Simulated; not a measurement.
# CsO4H6, PBE: a self-consistent calculation at fixed positions

Program: an electronic-structure code (development build), plane waves with its own PAW datasets. The system is an isolated atom, molecule or cluster in a periodic box.

## Input

Lengths are in Å, energies in eV and positions fractional. Keys for the starting density, mixing and convergence are left out.

```yaml
crystal:
  lattice:
    - [15.853984, 0.0, 0.0]
    - [0.0, 14.039008, 0.0]
    - [0.0, 0.0, 15.125048]
  atoms:
    - { symbol: Cs, position: [0.504793725, 0.494684365, 0.52789424] }
    - { symbol: O, position: [0.549188837, 0.679416672, 0.500023034] }
    - { symbol: O, position: [0.340641844, 0.484842977, 0.640100132] }
    - { symbol: H, position: [0.283882696, 0.508682372, 0.614132919] }
    - { symbol: H, position: [0.328811743, 0.459037876, 0.698925877] }
    - { symbol: O, position: [0.651261212, 0.401790006, 0.64767934] }
    - { symbol: H, position: [0.716117304, 0.395205961, 0.629352493] }
    - { symbol: H, position: [0.652118122, 0.367182475, 0.70243586] }
    - { symbol: O, position: [0.488036065, 0.392446443, 0.350527579] }
    - { symbol: H, position: [0.493079469, 0.412062461, 0.29756414] }
    - { symbol: H, position: [0.47935267, 0.320583328, 0.343078334] }
kpoints:
  mp_grid: { grid: [1, 1, 1], shift: [0.0, 0.0, 0.0] }
magnetization:
  spin_polarized: true
scf:
  occupations: { method: fermi_dirac }
hamiltonian:
  pseudopotentials: { kind: paw }
  xc: pbe
basis:
  ecutwfc: 420
```

## Result

- Free energy: -8032.5449 eV per cell, -730.2314 eV per atom (its zero depends on the PAW datasets)
- Energy extrapolated to zero smearing: -8032.5213 eV per cell
- Valence electrons: 39
- k-points at the start of the run: 1
- Spin: collinear
- Total spin moment of the cell: about 1.0 μB

Electrons near each atom are the smooth valence density's integral over a sphere (radii in Å: Cs 1.40, O 0.95, H 0.66). The spheres may overlap, only waves up to 11 Å⁻¹ are summed, and the values aren't ionic charges. The spin moments are the program's own, from other spheres that don't overlap.

| Atom | Electrons | Spin moment, μB |
|---|---|---|
| Cs 1 | 6.70 | 0.00 |
| O 2 | 5.29 | 0.96 |
| O 3 | 5.89 | 0.00 |
| H 4 | 0.88 | 0.00 |
| H 5 | 1.02 | 0.00 |
| O 6 | 5.87 | 0.00 |
| H 7 | 0.82 | 0.00 |
| H 8 | 1.07 | 0.00 |
| O 9 | 6.03 | 0.00 |
| H 10 | 1.42 | 0.00 |
| H 11 | 0.91 | 0.00 |

Long-wave Fourier components of the smooth valence density, as its integral over the cell times exp(-iG·r), in electrons:

| h k l | d, Å | Re | Im |
|---|---|---|---|
| 1 0 0 | 15.854 | -30.4 | 1.42 |
| 0 0 1 | 15.125 | -28.4 | 7.40 |
| 0 1 0 | 14.039 | -30.7 | -4.80 |
| 1 0 1 | 10.944 | 22.4 | -3.00 |
| 1 0 -1 | 10.944 | 23.6 | 0.04 |
| 1 1 0 | 10.511 | 24.4 | 3.41 |
| 1 -1 0 | 10.511 | 22.3 | -1.76 |
| 0 1 1 | 10.290 | 22.2 | -7.15 |
| 0 1 -1 | 10.290 | 21.6 | 7.78 |
| 1 1 1 | 8.631 | -16.1 | 5.62 |
| 1 1 -1 | 8.631 | -18.2 | -4.58 |
| 1 -1 1 | 8.631 | -19.6 | -1.65 |
| 1 -1 -1 | 8.631 | -15.3 | -0.49 |
| 2 0 0 | 7.927 | 13.3 | -3.19 |

This state isn't known to be the ground state.
